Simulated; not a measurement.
# SSi2Rh2, PBE: a self-consistent calculation at fixed positions

Program: an electronic-structure code (development build), plane waves with its own PAW datasets. The cell is a slab in vacuum. It was generated, and needn't be a real material.

## Input

Lengths are in Å, energies in eV and positions fractional. Keys for the starting density, mixing and convergence are left out.

```yaml
crystal:
  lattice:
    - [3.907971, 0.0, 0.0]
    - [0.024261, -4.024559, 0.0]
    - [0.0, 0.0, 17.03804]
  atoms:
    - { symbol: S, position: [0.756717, 0.228708, 0.175364] }
    - { symbol: Si, position: [0.16985, 0.833018, 0.23202] }
    - { symbol: Si, position: [0.190732, 0.829984, 0.096104] }
    - { symbol: Rh, position: [0.721736, 0.75852, 0.028309] }
    - { symbol: Rh, position: [0.240725, 0.23763, 0.035137] }
kpoints:
  mp_grid: { grid: [5, 5, 1], shift: [0.0, 0.0, 0.0] }
magnetization:
  spin_polarized: false
scf:
  occupations: { method: fermi_dirac }
  lower_state_search: "off"
hamiltonian:
  pseudopotentials: { kind: paw }
  xc: pbe
basis:
  ecutwfc: 420
```

## Result

- Free energy: -14975.0703 eV per cell, -2995.0141 eV per atom (its zero depends on the PAW datasets)
- Energy extrapolated to zero smearing: -14974.9605 eV per cell
- Valence electrons: 48
- k-points at the start of the run: 13
- Spin: not polarised

Electrons near each atom are the smooth valence density's integral over a sphere (radii in Å: S 1.32, Si 1.40, Rh 1.40). The spheres may overlap, only waves up to 11 Å⁻¹ are summed, and the values aren't ionic charges.

| Atom | Electrons |
|---|---|
| S 1 | 5.08 |
| Si 2 | 2.94 |
| Si 3 | 4.82 |
| Rh 4 | 16.30 |
| Rh 5 | 16.45 |

Long-wave Fourier components of the smooth valence density, as its integral over the cell times exp(-iG·r), in electrons:

| h k l | d, Å | Re | Im |
|---|---|---|---|
| 0 0 1 | 17.038 | 39.0 | -17.8 |
| 0 0 2 | 8.519 | 24.1 | -20.7 |
| 0 0 3 | 5.679 | 18.1 | -16.1 |
| 0 0 4 | 4.260 | 17.5 | -15.9 |
| 0 1 0 | 4.025 | 4.18 | -0.36 |
| 0 1 1 | 3.917 | 1.56 | -2.17 |
| 0 1 -1 | 3.917 | 4.07 | 2.21 |
| 1 0 0 | 3.908 | 0.22 | 0.14 |
| 1 0 1 | 3.809 | -0.60 | -1.12 |
| 1 0 -1 | 3.809 | -0.88 | 1.07 |
| 0 1 2 | 3.639 | -1.10 | -0.38 |
| 0 1 -2 | 3.639 | 2.78 | 3.55 |
| 1 0 2 | 3.552 | -2.00 | -1.31 |
| 1 0 -2 | 3.552 | -1.83 | -0.57 |

This state isn't known to be the ground state.
